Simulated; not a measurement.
# NaBr6YCs2, a composed functional: a self-consistent calculation at fixed positions

Program: an electronic-structure code (development build), plane waves with its own PAW datasets. The cell is a slab in vacuum. It was generated, and needn't be a real material.

## Input

Lengths are in Å, energies in eV and positions fractional. Keys for the starting density, mixing and convergence are left out.

```yaml
crystal:
  lattice:
    - [7.942119, 0.0, 0.0]
    - [4.155456, -6.751825, 0.0]
    - [0.0, 0.0, 17.356509]
  atoms:
    - { symbol: Na, position: [0.788461, 0.69437, 0.245217] }
    - { symbol: Br, position: [0.606167, 0.527752, 0.32962] }
    - { symbol: Br, position: [0.393232, 0.889246, 0.140262] }
    - { symbol: Br, position: [0.925576, 0.894056, 0.143968] }
    - { symbol: Br, position: [0.111889, 0.522968, 0.336184] }
    - { symbol: Br, position: [0.979457, 0.294248, 0.135013] }
    - { symbol: Br, position: [0.602361, 0.038402, 0.33641] }
    - { symbol: "Y", position: [0.074973, 0.069742, 0.033096] }
    - { symbol: Cs, position: [0.396132, 0.352431, 0.137069] }
    - { symbol: Cs, position: [0.114642, 0.975401, 0.332288] }
kpoints:
  mp_grid: { grid: [3, 3, 1], shift: [0.5, 0.0, 0.0] }
magnetization:
  spin_polarized: false
scf:
  occupations: { method: fermi_dirac }
  lower_state_search: "off"
hamiltonian:
  pseudopotentials: { kind: paw }
  xc:
    exchange: { pbe: { weight: 1.0, kappa: 1.045, mu: 0.1018 } }
    correlation: lyp
basis:
  ecutwfc: 420
```

## Result

- Free energy: -32660.7680 eV per cell, -3266.0768 eV per atom (its zero depends on the PAW datasets)
- Energy extrapolated to zero smearing: -32660.6323 eV per cell
- Valence electrons: 80
- k-points at the start of the run: 5
- Spin: not polarised

Electrons near each atom are the smooth valence density's integral over a sphere (radii in Å: Na 1.40, Br 1.40, Y 1.40, Cs 1.40). The spheres may overlap, only waves up to 11 Å⁻¹ are summed, and the values aren't ionic charges.

| Atom | Electrons |
|---|---|
| Na 1 | 8.31 |
| Br 2 | 5.97 |
| Br 3 | 6.04 |
| Br 4 | 6.03 |
| Br 5 | 5.98 |
| Br 6 | 6.22 |
| Br 7 | 5.95 |
| Y 8 | 8.92 |
| Cs 9 | 6.65 |
| Cs 10 | 6.66 |

Long-wave Fourier components of the smooth valence density, as its integral over the cell times exp(-iG·r), in electrons:

| h k l | d, Å | Re | Im |
|---|---|---|---|
| 0 0 1 | 17.357 | 14.3 | -58.8 |
| 0 0 2 | 8.678 | -17.8 | -7.31 |
| 1 1 0 | 6.927 | -0.36 | -6.30 |
| 1 0 0 | 6.764 | 11.1 | -1.51 |
| 0 1 0 | 6.752 | 9.46 | 1.83 |
| 1 1 1 | 6.434 | 3.40 | -2.66 |
| 1 1 -1 | 6.434 | 5.41 | -12.1 |
| 1 0 1 | 6.302 | 11.1 | -10.3 |
| 1 0 -1 | 6.302 | 5.26 | -1.41 |
| 0 1 1 | 6.293 | 15.0 | -8.82 |
| 0 1 -1 | 6.293 | 3.60 | -4.32 |
| 0 0 3 | 5.785 | 9.39 | -8.84 |
| 1 1 2 | 5.414 | 7.17 | -6.22 |
| 1 1 -2 | 5.414 | 14.1 | -4.73 |

This state isn't known to be the ground state.
